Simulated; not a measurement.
# Bi2Cd2Br2, r2SCAN: a self-consistent calculation at fixed positions

Program: an electronic-structure code (development build), plane waves with its own PAW datasets. The cell is a known structure type with other elements put in, at an estimated volume. It was generated, and needn't be a real material.

## Input

Lengths are in Å, energies in eV and positions fractional. Keys for the starting density, mixing and convergence are left out.

```yaml
crystal:
  lattice:
    - [4.243369, 0.0, 0.0]
    - [0.0, 4.243369, 0.0]
    - [0.0, 0.0, 8.75222]
  atoms:
    - { symbol: Bi, position: [0.0, 0.5, 0.154] }
    - { symbol: Bi, position: [0.5, 0.0, 0.846] }
    - { symbol: Cd, position: [0.0, 0.0, 0.0] }
    - { symbol: Cd, position: [0.5, 0.5, 0.0] }
    - { symbol: Br, position: [0.0, 0.5, 0.653] }
    - { symbol: Br, position: [0.5, 0.0, 0.347] }
kpoints:
  mp_grid: { grid: [4, 4, 2], shift: [0.0, 0.0, 0.0] }
magnetization:
  spin_polarized: false
scf:
  occupations: { method: fermi_dirac, width: 0.0173 }
  lower_state_search: "off"
hamiltonian:
  pseudopotentials: { kind: paw }
  xc: r2scan
basis:
  ecutwfc: 500
```

## Result

- Free energy: -46938.2556 eV per cell, -7823.0426 eV per atom (its zero depends on the PAW datasets)
- Energy extrapolated to zero smearing: -46938.2531 eV per cell
- Valence electrons: 84
- k-points at the start of the run: 12
- Spin: not polarised

Electrons near each atom are the smooth valence density's integral over a sphere (radii in Å: Bi 1.40, Cd 1.40, Br 1.40). The spheres may overlap, only waves up to 11 Å⁻¹ are summed, and the values aren't ionic charges.

| Atom | Electrons |
|---|---|
| Bi 1 | 13.20 |
| Bi 2 | 13.20 |
| Cd 3 | 19.44 |
| Cd 4 | 19.44 |
| Br 5 | 6.00 |
| Br 6 | 6.00 |

Long-wave Fourier components of the smooth valence density, as its integral over the cell times exp(-iG·r), in electrons:

| h k l | d, Å | Re | Im |
|---|---|---|---|
| 0 0 1 | 8.752 | 45.9 | 0.00 |
| 0 0 2 | 4.376 | 21.8 | 0.00 |
| 0 1 1 | 3.818 | 0.00 | 9.30 |
| 0 1 -1 | 3.818 | 0.00 | -9.30 |
| 1 0 1 | 3.818 | 0.00 | -9.30 |
| 1 0 -1 | 3.818 | 0.00 | 9.30 |
| 0 1 2 | 3.046 | 0.00 | 20.5 |
| 0 1 -2 | 3.046 | 0.00 | -20.5 |
| 1 0 2 | 3.046 | 0.00 | -20.5 |
| 1 0 -2 | 3.046 | 0.00 | 20.5 |
| 1 1 0 | 3.001 | 5.37 | 0.00 |
| 1 -1 0 | 3.001 | 5.37 | 0.00 |
| 0 0 3 | 2.917 | 16.8 | 0.00 |
| 1 1 1 | 2.838 | 20.3 | 0.00 |

This state isn't known to be the ground state.
